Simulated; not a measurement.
# Pd3Ru3K3, r2SCAN: a self-consistent calculation at fixed positions

Program: an electronic-structure code (development build), plane waves with its own PAW datasets. The cell is a known structure type with other elements put in, at an estimated volume. It was generated, and needn't be a real material.

## Input

Lengths are in Å, energies in eV and positions fractional. Keys for the starting density, mixing and convergence are left out.

```yaml
crystal:
  lattice:
    - [7.599821, 0.0, 0.0]
    - [-3.799911, 6.581642, 0.0]
    - [0.0, 0.0, 3.671934]
  atoms:
    - { symbol: Pd, position: [0.0, 0.0, 0.5] }
    - { symbol: Pd, position: [0.3333, 0.6667, 0.0] }
    - { symbol: Pd, position: [0.6667, 0.3333, 0.0] }
    - { symbol: Ru, position: [0.245, 0.0, 0.0] }
    - { symbol: Ru, position: [0.755, 0.755, 0.0] }
    - { symbol: Ru, position: [0.0, 0.245, 0.0] }
    - { symbol: K, position: [0.585, 0.0, 0.5] }
    - { symbol: K, position: [0.415, 0.415, 0.5] }
    - { symbol: K, position: [0.0, 0.585, 0.5] }
kpoints:
  mp_grid: { grid: [3, 3, 5], shift: [0.0, 0.0, 0.5] }
magnetization:
  spin_polarized: false
scf:
  occupations: { method: fermi_dirac }
  lower_state_search: "off"
hamiltonian:
  pseudopotentials: { kind: paw }
  xc: r2scan
basis:
  ecutwfc: 500
```

## Result

- Free energy: -43246.7523 eV per cell, -4805.1947 eV per atom (its zero depends on the PAW datasets)
- Energy extrapolated to zero smearing: -43246.5304 eV per cell
- Valence electrons: 129
- k-points at the start of the run: 12
- Spin: not polarised

Electrons near each atom are the smooth valence density's integral over a sphere (radii in Å: Pd 1.40, Ru 1.40, K 1.40). The spheres may overlap, only waves up to 11 Å⁻¹ are summed, and the values aren't ionic charges.

| Atom | Electrons |
|---|---|
| Pd 1 | 17.43 |
| Pd 2 | 17.23 |
| Pd 3 | 17.23 |
| Ru 4 | 14.85 |
| Ru 5 | 14.85 |
| Ru 6 | 14.85 |
| K 7 | 8.03 |
| K 8 | 8.03 |
| K 9 | 8.03 |

Long-wave Fourier components of the smooth valence density, as its integral over the cell times exp(-iG·r), in electrons:

| h k l | d, Å | Re | Im |
|---|---|---|---|
| 0 1 0 | 6.582 | 9.59 | 0.00 |
| 1 0 0 | 6.582 | 9.59 | 0.00 |
| 1 -1 0 | 6.582 | 9.57 | 0.00 |
| 1 1 0 | 3.800 | 22.6 | -10.8 |
| 1 -2 0 | 3.800 | 22.6 | -10.8 |
| 2 -1 0 | 3.800 | 22.6 | 10.8 |
| 0 0 1 | 3.672 | 29.6 | 0.00 |
| 0 2 0 | 3.291 | 0.04 | 0.00 |
| 2 0 0 | 3.291 | 0.04 | 0.00 |
| 2 -2 0 | 3.291 | 0.07 | 0.00 |
| 0 1 1 | 3.207 | -9.75 | 0.00 |
| 0 1 -1 | 3.207 | -9.75 | 0.00 |
| 1 0 1 | 3.207 | -9.75 | 0.00 |
| 1 0 -1 | 3.207 | -9.75 | 0.00 |

This state isn't known to be the ground state.
